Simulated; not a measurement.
# N2Te2U2, PBE: a self-consistent calculation at fixed positions

Program: an electronic-structure code (development build), plane waves with its own PAW datasets. The cell matches entry 9008333 of the Crystallography Open Database, at 1.023 times its volume per atom.

## Input

Lengths are in Å, energies in eV and positions fractional. Keys for the starting density, mixing and convergence are left out.

```yaml
crystal:
  lattice:
    - [3.95833763, 0.0, 0.0]
    - [0.0, 3.95833763, 0.0]
    - [0.0, 0.0, 7.67387572]
  atoms:
    - { symbol: "N", position: [0.0, 0.0, 0.0] }
    - { symbol: "N", position: [0.5, 0.5, 0.0] }
    - { symbol: Te, position: [0.5, 0.0, 0.624] }
    - { symbol: Te, position: [0.0, 0.5, 0.376] }
    - { symbol: U, position: [0.5, 0.0, 0.165] }
    - { symbol: U, position: [0.0, 0.5, 0.835] }
kpoints:
  mp_grid: { grid: [5, 5, 3], shift: [0.5, 0.5, 0.5] }
magnetization:
  spin_polarized: true
scf:
  occupations: { method: fermi_dirac, width: 0.0772 }
hamiltonian:
  pseudopotentials: { kind: paw }
  xc: pbe
basis:
  ecutwfc: 420
```

## Result

- Free energy: -42915.8400 eV per cell, -7152.6400 eV per atom (its zero depends on the PAW datasets)
- Energy extrapolated to zero smearing: -42915.7341 eV per cell
- Valence electrons: 70
- k-points at the start of the run: 12
- Spin: collinear
- Total spin moment of the cell: about 2.0 μB

Electrons near each atom are the smooth valence density's integral over a sphere (radii in Å: N 1.02, Te 1.40, U 1.40). The spheres may overlap, only waves up to 11 Å⁻¹ are summed, and the values aren't ionic charges. The spin moments are the program's own, from other spheres that don't overlap.

| Atom | Electrons | Spin moment, μB |
|---|---|---|
| N 1 | 4.87 | -0.11 |
| N 2 | 4.87 | -0.11 |
| Te 3 | 14.16 | -0.10 |
| Te 4 | 14.16 | -0.10 |
| U 5 | 10.92 | 0.99 |
| U 6 | 10.92 | 0.99 |

Long-wave Fourier components of the smooth valence density, as the integral over the cell of the density times exp(-iG·r), in electrons:

| h k l | d, Å | Re | Im |
|---|---|---|---|
| 0 0 1 | 7.674 | 0.90 | 0.00 |
| 0 0 2 | 3.837 | 0.93 | 0.00 |
| 0 1 1 | 3.518 | 0.00 | 3.21 |
| 0 1 -1 | 3.518 | 0.00 | -3.21 |
| 1 0 1 | 3.518 | 0.00 | -3.21 |
| 1 0 -1 | 3.518 | 0.00 | 3.21 |
| 1 1 0 | 2.799 | -20.6 | 0.00 |
| 1 -1 0 | 2.799 | -20.6 | 0.00 |
| 0 1 2 | 2.755 | 0.00 | -25.6 |
| 0 1 -2 | 2.755 | 0.00 | 25.6 |
| 1 0 2 | 2.755 | 0.00 | 25.6 |
| 1 0 -2 | 2.755 | 0.00 | -25.6 |
| 1 1 1 | 2.630 | 13.6 | 0.00 |
| 1 1 -1 | 2.630 | 13.6 | 0.00 |

This state isn't known to be the ground state. An open f shell has many self-consistent states, and a run often ends in a higher one.
